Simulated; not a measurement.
# Re2K2Te2, a composed functional: a self-consistent calculation at fixed positions

Program: an electronic-structure code (development build), plane waves with its own PAW datasets. The cell is a known structure type with other elements put in, at an estimated volume. It was generated, and needn't be a real material.

## Input

Lengths are in Å, energies in eV and positions fractional. Keys for the starting density, mixing and convergence are left out.

```yaml
crystal:
  lattice:
    - [2.279728, 3.948602, 0.0]
    - [-2.279728, 3.948602, 0.0]
    - [0.0, 0.0, 10.171881]
  atoms:
    - { symbol: Re, position: [0.3333, 0.3334, 0.75] }
    - { symbol: Re, position: [0.6666, 0.6667, 0.25] }
    - { symbol: K, position: [0.0, 0.0, 0.0] }
    - { symbol: K, position: [0.0, 0.0, 0.5] }
    - { symbol: Te, position: [0.3333, 0.3334, 0.25] }
    - { symbol: Te, position: [0.6666, 0.6667, 0.75] }
kpoints:
  mp_grid: { grid: [5, 5, 2], shift: [0.0, 0.0, 0.0] }
magnetization:
  spin_polarized: false
scf:
  occupations: { method: fermi_dirac, width: 0.041 }
  lower_state_search: "off"
hamiltonian:
  pseudopotentials: { kind: paw }
  xc:
    exchange: { pbe: { weight: 1.0, kappa: 0.532, mu: 0.2229 } }
    correlation: pbesol
basis:
  ecutwfc: 420
```

## Result

- Free energy: -38790.0847 eV per cell, -6465.0141 eV per atom (its zero depends on the PAW datasets)
- Energy extrapolated to zero smearing: -38790.0551 eV per cell
- Valence electrons: 80
- k-points at the start of the run: 18
- Spin: not polarised

Electrons near each atom are the smooth valence density's integral over a sphere (radii in Å: Re 1.40, K 1.40, Te 1.40). The spheres may overlap, only waves up to 11 Å⁻¹ are summed, and the values aren't ionic charges.

| Atom | Electrons |
|---|---|
| Re 1 | 13.53 |
| Re 2 | 13.53 |
| K 3 | 7.86 |
| K 4 | 7.86 |
| Te 5 | 14.28 |
| Te 6 | 14.28 |

Long-wave Fourier components of the smooth valence density, as its integral over the cell times exp(-iG·r), in electrons:

| h k l | d, Å | Re | Im |
|---|---|---|---|
| 0 0 2 | 5.086 | -35.7 | 0.00 |
| 0 1 0 | 3.949 | -9.62 | 0.01 |
| 1 0 0 | 3.949 | -9.62 | -0.01 |
| 1 1 0 | 3.949 | -9.61 | 0.00 |
| 0 1 1 | 3.681 | -1.63 | 0.00 |
| 0 1 -1 | 3.681 | 1.63 | 0.00 |
| 1 0 1 | 3.681 | -1.63 | 0.00 |
| 1 0 -1 | 3.681 | 1.63 | 0.00 |
| 1 1 1 | 3.681 | 1.63 | 0.00 |
| 1 1 -1 | 3.681 | -1.63 | 0.00 |
| 0 1 2 | 3.119 | 28.7 | -0.01 |
| 0 1 -2 | 3.119 | 28.7 | -0.01 |
| 1 0 2 | 3.119 | 28.7 | 0.01 |
| 1 0 -2 | 3.119 | 28.7 | 0.01 |

This state isn't known to be the ground state.
